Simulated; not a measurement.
# S2Pr2F2, r2SCAN +U: a self-consistent calculation at fixed positions

Program: an electronic-structure code (development build), plane waves with its own PAW datasets. The cell is a slab in vacuum. It was generated, and needn't be a real material.

## Input

Lengths are in Å, energies in eV and positions fractional. Keys for the starting density, mixing and convergence are left out.

```yaml
crystal:
  lattice:
    - [3.880786, 0.0, 0.0]
    - [0.039245, 6.958527, 0.0]
    - [0.0, 0.0, 11.165299]
  atoms:
    - { symbol: S, position: [0.252453, 0.656788, 0.091995] }
    - { symbol: S, position: [0.741554, 0.353999, 0.272622] }
    - { symbol: Pr, position: [0.251232, 0.237176, 0.092119], spin: 2.0 }
    - { symbol: Pr, position: [0.76089, 0.775744, 0.268332], spin: -2.0 }
    - { symbol: F, position: [0.273173, 0.013316, 0.270953] }
    - { symbol: F, position: [0.749108, 0.009149, 0.091271] }
kpoints:
  mp_grid: { grid: [5, 3, 1], shift: [0.5, 0.5, 0.0] }
magnetization:
  spin_polarized: true
scf:
  occupations: { method: fermi_dirac }
hamiltonian:
  pseudopotentials: { kind: paw }
  xc: r2scan
  hubbard:
    projectors: all-electron-ortho-atomic
    sites: [{ species: Pr, l: f, u_eff: 5.42 }]
basis:
  ecutwfc: 500
```

## Result

- Free energy: -17337.2347 eV per cell, -2889.5391 eV per atom (its zero depends on the PAW datasets)
- Energy extrapolated to zero smearing: -17337.2345 eV per cell
- Valence electrons: 52
- k-points at the start of the run: 8
- Spin: collinear
- Total spin moment of the cell: about 0.0 μB

Electrons near each atom are the smooth valence density's integral over a sphere (radii in Å: S 1.32, Pr 1.40, F 0.96). The spheres may overlap, only waves up to 11 Å⁻¹ are summed, and the values aren't ionic charges. The spin moments are the program's own, from other spheres that don't overlap.

| Atom | Electrons | Spin moment, μB |
|---|---|---|
| S 1 | 5.29 | 0.01 |
| S 2 | 5.28 | -0.01 |
| Pr 3 | 10.22 | 1.96 |
| Pr 4 | 10.22 | -1.96 |
| F 5 | 6.72 | 0.01 |
| F 6 | 6.72 | -0.01 |

Long-wave Fourier components of the smooth valence density, as the integral over the cell of the density times exp(-iG·r), in electrons:

| h k l | d, Å | Re | Im |
|---|---|---|---|
| 0 0 1 | 11.165 | 17.6 | -38.0 |
| 0 1 0 | 6.958 | 9.72 | -0.85 |
| 0 1 1 | 5.905 | 4.92 | -12.6 |
| 0 1 -1 | 5.905 | 1.67 | 2.57 |
| 0 0 2 | 5.583 | -12.1 | -14.3 |
| 0 1 2 | 4.354 | -8.24 | -9.05 |
| 0 1 -2 | 4.354 | 2.36 | -3.13 |
| 1 0 0 | 3.881 | -0.74 | 0.04 |
| 0 0 3 | 3.722 | 3.51 | -0.97 |
| 1 0 1 | 3.666 | 2.01 | -3.65 |
| 1 0 -1 | 3.666 | -2.06 | -4.96 |
| 0 2 0 | 3.479 | -3.21 | -0.48 |
| 1 1 0 | 3.397 | -8.42 | 1.07 |
| 1 -1 0 | 3.381 | 7.02 | -0.24 |

This state isn't known to be the ground state. An open f shell has many self-consistent states, and a run often ends in a higher one.
